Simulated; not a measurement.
# F2O2KFe, a composed functional: a self-consistent calculation at fixed positions

Program: an electronic-structure code (development build), plane waves with its own PAW datasets. The cell is a known structure type with other elements put in, at an estimated volume. It was generated, and needn't be a real material.

## Input

Lengths are in Å, energies in eV and positions fractional. Keys for the starting density, mixing and convergence are left out.

```yaml
crystal:
  lattice:
    - [1.23573357, -3.77514121, 0.0]
    - [0.0, 2.08981768, -3.37807608]
    - [5.14863754, 3.77514121, 0.0]
  atoms:
    - { symbol: F, position: [0.356, 0.644, 0.068] }
    - { symbol: F, position: [0.644, 0.356, 0.932] }
    - { symbol: O, position: [0.102, 0.898, 0.306] }
    - { symbol: O, position: [0.898, 0.102, 0.694] }
    - { symbol: K, position: [0.5, 0.5, 0.5] }
    - { symbol: Fe, position: [0.0, 0.0, 0.0] }
kpoints:
  mp_grid: { grid: [5, 5, 3], shift: [0.5, 0.5, 0.5] }
magnetization:
  spin_polarized: false
scf:
  occupations: { method: fermi_dirac }
  lower_state_search: "off"
hamiltonian:
  pseudopotentials: { kind: paw }
  xc:
    exchange: { pbe: { weight: 1.0, kappa: 0.867, mu: 0.1372 } }
    correlation: lda
basis:
  ecutwfc: 420
```

## Result

- Free energy: -8768.0440 eV per cell, -1461.3407 eV per atom (its zero depends on the PAW datasets)
- Energy extrapolated to zero smearing: -8767.8847 eV per cell
- Valence electrons: 51
- k-points at the start of the run: 24
- Spin: not polarised

Electrons near each atom are the smooth valence density's integral over a sphere (radii in Å: F 0.96, O 0.95, K 1.40, Fe 1.40). The spheres may overlap, only waves up to 11 Å⁻¹ are summed, and the values aren't ionic charges.

| Atom | Electrons |
|---|---|
| F 1 | 6.61 |
| F 2 | 6.61 |
| O 3 | 5.47 |
| O 4 | 5.47 |
| K 5 | 7.96 |
| Fe 6 | 15.73 |

Long-wave Fourier components of the smooth valence density, as its integral over the cell times exp(-iG·r), in electrons:

| h k l | d, Å | Re | Im |
|---|---|---|---|
| 0 0 1 | 5.958 | 14.9 | 0.00 |
| 1 0 0 | 3.378 | 6.67 | 0.00 |
| 0 1 0 | 3.378 | 6.67 | 0.00 |
| 1 -1 -1 | 3.378 | 6.67 | 0.00 |
| 1 0 -1 | 3.211 | 16.9 | 0.00 |
| 0 1 1 | 3.211 | 16.9 | 0.00 |
| 1 -1 0 | 3.211 | 16.9 | 0.00 |
| 0 0 2 | 2.979 | 16.6 | 0.00 |
| 1 0 1 | 2.726 | -0.85 | 0.00 |
| 1 -1 -2 | 2.726 | -0.85 | 0.00 |
| 0 1 -1 | 2.726 | -0.85 | 0.00 |
| 1 0 -2 | 2.479 | 0.04 | 0.00 |
| 0 1 2 | 2.479 | 0.04 | 0.00 |
| 1 -1 1 | 2.479 | 0.04 | 0.00 |

This state isn't known to be the ground state.
